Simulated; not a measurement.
# Bi2PrBrPt4, r2SCAN: a self-consistent calculation at fixed positions

Program: an electronic-structure code (development build), plane waves with its own PAW datasets. The cell is a known structure type with other elements put in, at an estimated volume. It was generated, and needn't be a real material.

## Input

Lengths are in Å, energies in eV and positions fractional. Keys for the starting density, mixing and convergence are left out.

```yaml
crystal:
  lattice:
    - [4.129644, 0.0, 0.0]
    - [0.0, 4.129644, 0.0]
    - [0.0, 0.0, 9.681459]
  atoms:
    - { symbol: Bi, position: [0.5, 0.5, 0.7234] }
    - { symbol: Bi, position: [0.5, 0.5, 0.2766] }
    - { symbol: Pr, position: [0.0, 0.0, 0.0] }
    - { symbol: Br, position: [0.0, 0.0, 0.5] }
    - { symbol: Pt, position: [0.5, 0.0, 0.84] }
    - { symbol: Pt, position: [0.0, 0.5, 0.84] }
    - { symbol: Pt, position: [0.5, 0.0, 0.16] }
    - { symbol: Pt, position: [0.0, 0.5, 0.16] }
kpoints:
  mp_grid: { grid: [4, 4, 2], shift: [0.5, 0.5, 0.5] }
magnetization:
  spin_polarized: false
scf:
  occupations: { method: gaussian, width: 0.2623 }
  lower_state_search: standard
hamiltonian:
  pseudopotentials: { kind: paw }
  xc: r2scan
basis:
  ecutwfc: 500
```

## Result

- Free energy: -84702.4129 eV per cell, -10587.8016 eV per atom (its zero depends on the PAW datasets)
- Energy extrapolated to zero smearing: -84702.2952 eV per cell
- Valence electrons: 122
- k-points at the start of the run: 3
- Spin: not polarised

Electrons near each atom are the smooth valence density's integral over a sphere (radii in Å: Bi 1.40, Pr 1.40, Br 1.40, Pt 1.40). The spheres may overlap, only waves up to 11 Å⁻¹ are summed, and the values aren't ionic charges.

| Atom | Electrons |
|---|---|
| Bi 1 | 13.71 |
| Bi 2 | 13.71 |
| Pr 3 | 11.34 |
| Br 4 | 6.04 |
| Pt 5 | 17.72 |
| Pt 6 | 17.72 |
| Pt 7 | 17.72 |
| Pt 8 | 17.72 |

Long-wave Fourier components of the smooth valence density, as its integral over the cell times exp(-iG·r), in electrons:

| h k l | d, Å | Re | Im |
|---|---|---|---|
| 0 0 1 | 9.681 | 37.2 | 0.00 |
| 0 0 2 | 4.841 | -32.1 | 0.00 |
| 0 1 0 | 4.130 | -8.08 | 0.00 |
| 1 0 0 | 4.130 | -8.08 | 0.00 |
| 0 1 1 | 3.799 | 6.61 | 0.00 |
| 0 1 -1 | 3.799 | 6.61 | 0.00 |
| 1 0 1 | 3.799 | 6.61 | 0.00 |
| 1 0 -1 | 3.799 | 6.61 | 0.00 |
| 0 0 3 | 3.227 | -35.2 | 0.00 |
| 0 1 2 | 3.142 | 24.7 | 0.00 |
| 0 1 -2 | 3.142 | 24.7 | 0.00 |
| 1 0 2 | 3.142 | 24.7 | 0.00 |
| 1 0 -2 | 3.142 | 24.7 | 0.00 |
| 1 1 0 | 2.920 | -19.1 | 0.00 |

This state isn't known to be the ground state.
